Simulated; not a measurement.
# Cr4As4Rh4, PBE: a self-consistent calculation at fixed positions

Program: an electronic-structure code (development build), plane waves with its own PAW datasets. The cell is a known structure type with other elements put in, at an estimated volume. It was generated, and needn't be a real material.

## Input

Lengths are in Å, energies in eV and positions fractional. Keys for the starting density, mixing and convergence are left out.

```yaml
crystal:
  lattice:
    - [6.745267, 0.0, 0.0]
    - [0.0, 3.856523, 0.0]
    - [0.0, 0.0, 6.593266]
  atoms:
    - { symbol: Cr, position: [0.9982, 0.25, 0.7278] }
    - { symbol: Cr, position: [0.5018, 0.75, 0.2278] }
    - { symbol: Cr, position: [0.4982, 0.25, 0.7722] }
    - { symbol: Cr, position: [0.0018, 0.75, 0.2722] }
    - { symbol: As, position: [0.2361, 0.25, 0.0875] }
    - { symbol: As, position: [0.2639, 0.75, 0.5875] }
    - { symbol: As, position: [0.7361, 0.25, 0.4125] }
    - { symbol: As, position: [0.7639, 0.75, 0.9125] }
    - { symbol: Rh, position: [0.2788, 0.25, 0.4242] }
    - { symbol: Rh, position: [0.2212, 0.75, 0.9242] }
    - { symbol: Rh, position: [0.7788, 0.25, 0.0758] }
    - { symbol: Rh, position: [0.7212, 0.75, 0.5758] }
kpoints:
  mp_grid: { grid: [3, 5, 3], shift: [0.5, 0.0, 0.5] }
magnetization:
  spin_polarized: false
scf:
  occupations: { method: fermi_dirac }
  lower_state_search: "off"
hamiltonian:
  pseudopotentials: { kind: paw }
  xc: pbe
basis:
  ecutwfc: 420
```

## Result

- Free energy: -58542.2196 eV per cell, -4878.5183 eV per atom (its zero depends on the PAW datasets)
- Energy extrapolated to zero smearing: -58541.8957 eV per cell
- Valence electrons: 184
- k-points at the start of the run: 12
- Spin: not polarised

Electrons near each atom are the smooth valence density's integral over a sphere (radii in Å: Cr 1.40, As 1.40, Rh 1.40). The spheres may overlap, only waves up to 11 Å⁻¹ are summed, and the values aren't ionic charges.

| Atom | Electrons |
|---|---|
| Cr 1 | 13.23 |
| Cr 2 | 13.23 |
| Cr 3 | 13.23 |
| Cr 4 | 13.23 |
| As 5 | 14.98 |
| As 6 | 14.98 |
| As 7 | 14.98 |
| As 8 | 14.98 |
| Rh 9 | 16.97 |
| Rh 10 | 16.97 |
| Rh 11 | 16.97 |
| Rh 12 | 16.97 |

Long-wave Fourier components of the smooth valence density, as the integral over the cell of the density times exp(-iG·r), in electrons:

| h k l | d, Å | Re | Im |
|---|---|---|---|
| 1 0 1 | 4.715 | 6.11 | 0.00 |
| 1 0 -1 | 4.715 | 6.11 | 0.00 |
| 2 0 0 | 3.373 | -45.9 | 0.00 |
| 0 1 1 | 3.329 | -4.16 | 0.00 |
| 0 1 -1 | 3.329 | 4.16 | 0.00 |
| 0 0 2 | 3.297 | 7.98 | 0.00 |
| 2 0 1 | 3.003 | 2.45 | 0.00 |
| 2 0 -1 | 3.003 | -2.45 | 0.00 |
| 1 1 1 | 2.985 | 3.42 | 0.00 |
| 1 1 -1 | 2.985 | 3.42 | 0.00 |
| 1 -1 1 | 2.985 | -3.42 | 0.00 |
| 1 -1 -1 | 2.985 | -3.42 | 0.00 |
| 1 0 2 | 2.962 | -1.12 | 0.00 |
| 1 0 -2 | 2.962 | 1.12 | 0.00 |

This state isn't known to be the ground state. Spin polarisation was switched off, and a magnetic state may lie much lower.
